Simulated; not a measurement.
# OInNi4, HSE06: a self-consistent calculation at fixed positions

Program: an electronic-structure code (development build), plane waves with its own PAW datasets. The cell is a known structure type with other elements put in, then strained and with its atoms displaced. It was generated, and needn't be a real material.

## Input

Lengths are in Å, energies in eV and positions fractional. Keys for the starting density, mixing and convergence are left out.

```yaml
crystal:
  lattice:
    - [0.002233, 3.256218, 3.264262]
    - [3.236254, 0.0096, 3.256895]
    - [3.228462, 3.241058, 0.017393]
  atoms:
    - { symbol: O, position: [0.779605, 0.709993, 0.721178] }
    - { symbol: In, position: [0.951975, 0.930725, 0.033259] }
    - { symbol: Ni, position: [0.320459, 0.346782, 0.398892] }
    - { symbol: Ni, position: [0.888361, 0.37102, 0.358811] }
    - { symbol: Ni, position: [0.443443, 0.293015, 0.824105] }
    - { symbol: Ni, position: [0.374247, 0.8383, 0.352355] }
kpoints:
  mp_grid: { grid: [3, 3, 3], shift: [0, 0, 0] }
magnetization:
  spin_polarized: false
scf:
  occupations: { method: fermi_dirac }
hamiltonian:
  pseudopotentials: { kind: paw }
  xc: hse06
basis:
  ecutwfc: 420
```

## Result

The hybrid ran on the mesh above. Its free energy and density were then corrected to a 5×5×5 mesh, by adding the change that a PBE run showed between the two meshes.

- Free energy: -29512.1995 eV per cell, -4918.6999 eV per atom (its zero depends on the PAW datasets)
- Valence electrons: 91
- k-points at the start of the run: 14
- Spin: not polarised

Electrons near each atom are the smooth valence density's integral over a sphere (radii in Å: O 0.95, In 1.40, Ni 1.38). The spheres may overlap, only waves up to 11 Å⁻¹ are summed, and the values aren't ionic charges.

| Atom | Electrons |
|---|---|
| O 1 | 5.41 |
| In 2 | 11.68 |
| Ni 3 | 18.25 |
| Ni 4 | 18.43 |
| Ni 5 | 18.18 |
| Ni 6 | 18.09 |

Long-wave Fourier components of the smooth valence density, as its integral over the cell times exp(-iG·r), in electrons:

| h k l | d, Å | Re | Im |
|---|---|---|---|
| 1 1 1 | 3.755 | -16.0 | 15.3 |
| 1 0 0 | 3.752 | -10.1 | -12.1 |
| 0 1 0 | 3.740 | -8.12 | -16.2 |
| 0 0 1 | 3.728 | -15.8 | -16.0 |
| 1 1 0 | 3.252 | -4.54 | 3.56 |
| 1 0 1 | 3.244 | -2.80 | 0.44 |
| 0 1 1 | 3.231 | 17.0 | 5.35 |
| 2 1 1 | 2.305 | 9.38 | 1.34 |
| 1 2 1 | 2.296 | 5.54 | 3.72 |
| 1 -1 0 | 2.291 | 4.19 | -5.90 |
| 1 0 -1 | 2.288 | 10.1 | 15.6 |
| 0 1 -1 | 2.288 | 7.59 | 3.25 |
| 1 1 2 | 2.287 | 10.2 | 0.41 |
| 2 2 1 | 1.965 | 5.60 | 24.9 |

This state isn't known to be the ground state.
